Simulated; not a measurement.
# Gd3NIn, r2SCANh: a self-consistent calculation at fixed positions

Program: an electronic-structure code (development build), plane waves with its own PAW datasets. The cell is strained, with displaced atoms. It was generated, and needn't be a real material.

## Input

Lengths are in Å, energies in eV and positions fractional. Keys for the starting density, mixing and convergence are left out.

```yaml
crystal:
  lattice:
    - [4.869371, -0.02307, -0.046202]
    - [-0.02307, 4.855965, 0.027201]
    - [-0.046202, 0.027201, 4.928376]
  atoms:
    - { symbol: Gd, position: [0.474721, 0.474163, 0.98212], spin: 7.0 }
    - { symbol: Gd, position: [0.048833, 0.493791, 0.465822], spin: 7.0 }
    - { symbol: Gd, position: [0.529877, 0.975074, 0.508138], spin: 7.0 }
    - { symbol: "N", position: [0.501856, 0.495031, 0.498601] }
    - { symbol: In, position: [0.04042, 0.036955, 0.031453] }
kpoints:
  mp_grid: { grid: [2, 2, 2], shift: [0, 0, 0] }
magnetization:
  spin_polarized: true
scf:
  occupations: { method: fermi_dirac }
hamiltonian:
  pseudopotentials: { kind: paw }
  xc: r2scanh
basis:
  ecutwfc: 500
```

## Result

The hybrid ran on the mesh above. Its free energy and density were then corrected to a 4×4×4 mesh, by adding the change that an r2SCAN run showed between the two meshes.

- Free energy: -34037.3249 eV per cell, -6807.4650 eV per atom (its zero depends on the PAW datasets)
- Valence electrons: 72
- k-points at the start of the run: 8
- Spin: collinear
- Total spin moment of the cell: about 22.0 μB

Electrons near each atom are the smooth valence density's integral over a sphere (radii in Å: Gd 1.40, N 1.02, In 1.40). The spheres may overlap, only waves up to 11 Å⁻¹ are summed, and the values aren't ionic charges. The spin moments are the program's own, from other spheres that don't overlap.

| Atom | Electrons | Spin moment, μB |
|---|---|---|
| Gd 1 | 15.76 | 6.99 |
| Gd 2 | 15.83 | 6.92 |
| Gd 3 | 15.74 | 6.99 |
| N 4 | 4.93 | -0.17 |
| In 5 | 11.60 | -0.13 |

Long-wave Fourier components of the smooth valence density, as its integral over the cell times exp(-iG·r), in electrons:

| h k l | d, Å | Re | Im |
|---|---|---|---|
| 0 0 1 | 4.928 | -8.05 | -2.83 |
| 1 0 0 | 4.869 | -8.62 | -6.48 |
| 0 1 0 | 4.856 | -8.32 | -3.19 |
| 1 0 -1 | 3.496 | 2.29 | 3.15 |
| 0 1 1 | 3.478 | 0.19 | -4.90 |
| 1 -1 0 | 3.454 | 2.21 | 7.46 |
| 0 1 -1 | 3.440 | 0.95 | -5.17 |
| 1 0 1 | 3.431 | 0.11 | -8.45 |
| 1 1 0 | 3.422 | -0.37 | 3.14 |
| 1 -1 -1 | 2.857 | 31.4 | -7.88 |
| 1 1 -1 | 2.818 | 31.5 | -4.40 |
| 1 1 1 | 2.804 | 30.4 | -1.78 |
| 1 -1 1 | 2.801 | 31.9 | -5.40 |
| 0 0 2 | 2.464 | 33.3 | 2.25 |

This state isn't known to be the ground state.
